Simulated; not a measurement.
# Sn3NiSr, a composed functional: a self-consistent calculation at fixed positions

Program: an electronic-structure code (development build), plane waves with its own PAW datasets. The cell matches entry 1523462 of the Crystallography Open Database, at 1.035 times its volume per atom.

## Input

Lengths are in Å, energies in eV and positions fractional. Keys for the starting density, mixing and convergence are left out.

```yaml
crystal:
  lattice:
    - [0.0, 4.795014, 0.0]
    - [4.795014, 0.0, 0.0]
    - [2.397507, 2.397507, -5.503138]
  atoms:
    - { symbol: Sn, position: [0.75, 0.25, 0.5] }
    - { symbol: Sn, position: [0.25, 0.75, 0.5] }
    - { symbol: Sn, position: [0.429, 0.429, 0.142] }
    - { symbol: Ni, position: [0.659, 0.659, 0.682] }
    - { symbol: Sr, position: [0.0, 0.0, 0.0] }
kpoints:
  mp_grid: { grid: [3, 3, 2], shift: [0, 0, 0] }
magnetization:
  spin_polarized: false
scf:
  occupations: { method: fermi_dirac, width: 0.0251 }
hamiltonian:
  pseudopotentials: { kind: paw }
  xc: { exchange: pbe, correlation: pbe, exx: { coeff: 0.106 } }
basis:
  ecutwfc: 420
```

## Result

The hybrid ran on the mesh above. Its free energy and density were then corrected to a 4×4×3 mesh, by adding the change that a PBE run showed between the two meshes.

- Free energy: -27463.1158 eV per cell, -5492.6232 eV per atom (its zero depends on the PAW datasets)
- Valence electrons: 70
- k-points at the start of the run: 8
- Spin: not polarised

Electrons near each atom are the smooth valence density's integral over a sphere (radii in Å: Sn 1.40, Ni 1.38, Sr 1.40). The spheres may overlap, only waves up to 11 Å⁻¹ are summed, and the values aren't ionic charges.

| Atom | Electrons |
|---|---|
| Sn 1 | 12.26 |
| Sn 2 | 12.26 |
| Sn 3 | 12.30 |
| Ni 4 | 17.72 |
| Sr 5 | 8.01 |

Long-wave Fourier components of the smooth valence density, as its integral over the cell times exp(-iG·r), in electrons:

| h k l | d, Å | Re | Im |
|---|---|---|---|
| 0 0 1 | 5.503 | -15.2 | 5.97 |
| 0 1 0 | 4.396 | -11.5 | 8.71 |
| 0 1 1 | 4.396 | -11.5 | -8.71 |
| 1 0 0 | 4.396 | -11.5 | 8.71 |
| 1 0 1 | 4.396 | -11.5 | -8.71 |
| 1 1 1 | 3.391 | 10.6 | 0.00 |
| 1 -1 0 | 3.391 | 10.6 | 0.00 |
| 0 1 2 | 2.914 | 15.9 | 5.80 |
| 0 1 -1 | 2.914 | 15.9 | -5.81 |
| 1 0 2 | 2.914 | 15.9 | 5.80 |
| 1 0 -1 | 2.914 | 15.9 | -5.81 |
| 1 1 0 | 2.887 | 19.5 | -6.05 |
| 1 1 2 | 2.887 | 19.5 | 6.05 |
| 1 -1 1 | 2.887 | 19.4 | 6.05 |

This state isn't known to be the ground state.
